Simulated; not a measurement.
# Y2Se4, r2SCAN: a self-consistent calculation at fixed positions

Program: an electronic-structure code (development build), plane waves with its own PAW datasets. The cell is a known structure type with other elements put in, then strained and with its atoms displaced. It was generated, and needn't be a real material.

## Input

Lengths are in Å, energies in eV and positions fractional. Keys for the starting density, mixing and convergence are left out.

```yaml
crystal:
  lattice:
    - [1.812331, 3.019511, -0.073336]
    - [-1.681473, 2.94396, -0.018899]
    - [-0.21398, -0.209324, 13.701791]
  atoms:
    - { symbol: "Y", position: [0.343895, 0.288459, 0.249207] }
    - { symbol: "Y", position: [0.667857, 0.651724, 0.755722] }
    - { symbol: Se, position: [0.317923, 0.325302, 0.619895] }
    - { symbol: Se, position: [0.64022, 0.684622, 0.112137] }
    - { symbol: Se, position: [0.332391, 0.3388, 0.887152] }
    - { symbol: Se, position: [0.629807, 0.726458, 0.376817] }
kpoints:
  mp_grid: { grid: [6, 6, 2], shift: [0.5, 0.0, 0.0] }
magnetization:
  spin_polarized: false
scf:
  occupations: { method: fermi_dirac, width: 0.0246 }
  lower_state_search: "off"
hamiltonian:
  pseudopotentials: { kind: paw }
  xc: r2scan
basis:
  ecutwfc: 500
```

## Result

- Free energy: -29637.2445 eV per cell, -4939.5408 eV per atom (its zero depends on the PAW datasets)
- Energy extrapolated to zero smearing: -29637.2370 eV per cell
- Valence electrons: 86
- k-points at the start of the run: 36
- Spin: not polarised

Electrons near each atom are the smooth valence density's integral over a sphere (radii in Å: Y 1.40, Se 1.40). The spheres may overlap, only waves up to 11 Å⁻¹ are summed, and the values aren't ionic charges.

| Atom | Electrons |
|---|---|
| Y 1 | 9.26 |
| Y 2 | 9.18 |
| Se 3 | 15.05 |
| Se 4 | 15.03 |
| Se 5 | 15.11 |
| Se 6 | 15.19 |

Long-wave Fourier components of the smooth valence density, as its integral over the cell times exp(-iG·r), in electrons:

| h k l | d, Å | Re | Im |
|---|---|---|---|
| 0 0 1 | 13.692 | 1.62 | -0.19 |
| 0 0 2 | 6.846 | -12.4 | 0.65 |
| 0 0 3 | 4.564 | 2.73 | 0.52 |
| 0 0 4 | 3.423 | -34.0 | -1.93 |
| 1 0 0 | 3.069 | -30.5 | -2.91 |
| 1 0 -1 | 3.022 | -15.9 | -2.61 |
| 1 1 0 | 2.979 | -29.5 | -1.02 |
| 1 0 1 | 2.969 | 14.2 | 4.38 |
| 0 1 0 | 2.957 | -20.9 | 1.00 |
| 1 1 -1 | 2.929 | 17.6 | -1.60 |
| 0 1 1 | 2.897 | 14.2 | -4.85 |
| 1 1 1 | 2.893 | -13.7 | 0.85 |
| 0 1 -1 | 2.884 | -20.1 | 4.97 |
| 1 0 -2 | 2.845 | 3.71 | 0.93 |

This state isn't known to be the ground state.
